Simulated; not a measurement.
# Ir2V2, PBE: a self-consistent calculation at fixed positions

Program: an electronic-structure code (development build), plane waves with its own PAW datasets. The cell is strained, with displaced atoms. It was generated, and needn't be a real material.

## Input

Lengths are in Å, energies in eV and positions fractional. Keys for the starting density, mixing and convergence are left out.

```yaml
crystal:
  lattice:
    - [2.843074, 3.290656, 0.031079]
    - [2.881123, -3.32327, -0.040414]
    - [0.004507, -0.029588, -2.783847]
  atoms:
    - { symbol: Ir, position: [0.226322, 0.791191, 0.504803] }
    - { symbol: Ir, position: [0.755917, 0.201979, 0.484027] }
    - { symbol: V, position: [0.254358, 0.260435, 0.005552] }
    - { symbol: V, position: [0.682511, 0.743719, 0.033818] }
kpoints:
  mp_grid: { grid: [4, 4, 6], shift: [0.5, 0.0, 0.0] }
magnetization:
  spin_polarized: false
scf:
  occupations: { method: fermi_dirac, width: 0.1499 }
  lower_state_search: "off"
hamiltonian:
  pseudopotentials: { kind: paw }
  xc: pbe
basis:
  ecutwfc: 420
```

## Result

- Free energy: -29696.7212 eV per cell, -7424.1803 eV per atom (its zero depends on the PAW datasets)
- Energy extrapolated to zero smearing: -29696.5690 eV per cell
- Valence electrons: 60
- k-points at the start of the run: 48
- Spin: not polarised

Electrons near each atom are the smooth valence density's integral over a sphere (radii in Å: Ir 1.40, V 1.40). The spheres may overlap, only waves up to 11 Å⁻¹ are summed, and the values aren't ionic charges.

| Atom | Electrons |
|---|---|
| Ir 1 | 16.40 |
| Ir 2 | 16.38 |
| V 3 | 12.82 |
| V 4 | 12.92 |

Long-wave Fourier components of the smooth valence density, as its integral over the cell times exp(-iG·r), in electrons:

| h k l | d, Å | Re | Im |
|---|---|---|---|
| 0 1 0 | 4.352 | 6.11 | 0.16 |
| 1 0 0 | 4.303 | -2.15 | -0.78 |
| 1 -1 0 | 3.306 | -2.94 | 3.05 |
| 1 1 0 | 2.862 | 3.34 | -1.44 |
| 0 0 1 | 2.783 | -2.76 | -2.62 |
| 0 1 1 | 2.362 | -4.54 | -0.36 |
| 1 0 -1 | 2.350 | -6.29 | -1.38 |
| 0 1 -1 | 2.328 | -4.98 | -0.16 |
| 1 0 1 | 2.325 | -2.19 | -0.17 |
| 0 2 0 | 2.176 | -23.4 | -0.15 |
| 1 -1 -1 | 2.152 | 22.9 | 3.91 |
| 2 0 0 | 2.152 | -22.7 | -5.68 |
| 1 -1 1 | 2.107 | 23.7 | 1.87 |
| 1 -2 0 | 2.065 | -5.83 | 0.26 |

This state isn't known to be the ground state.
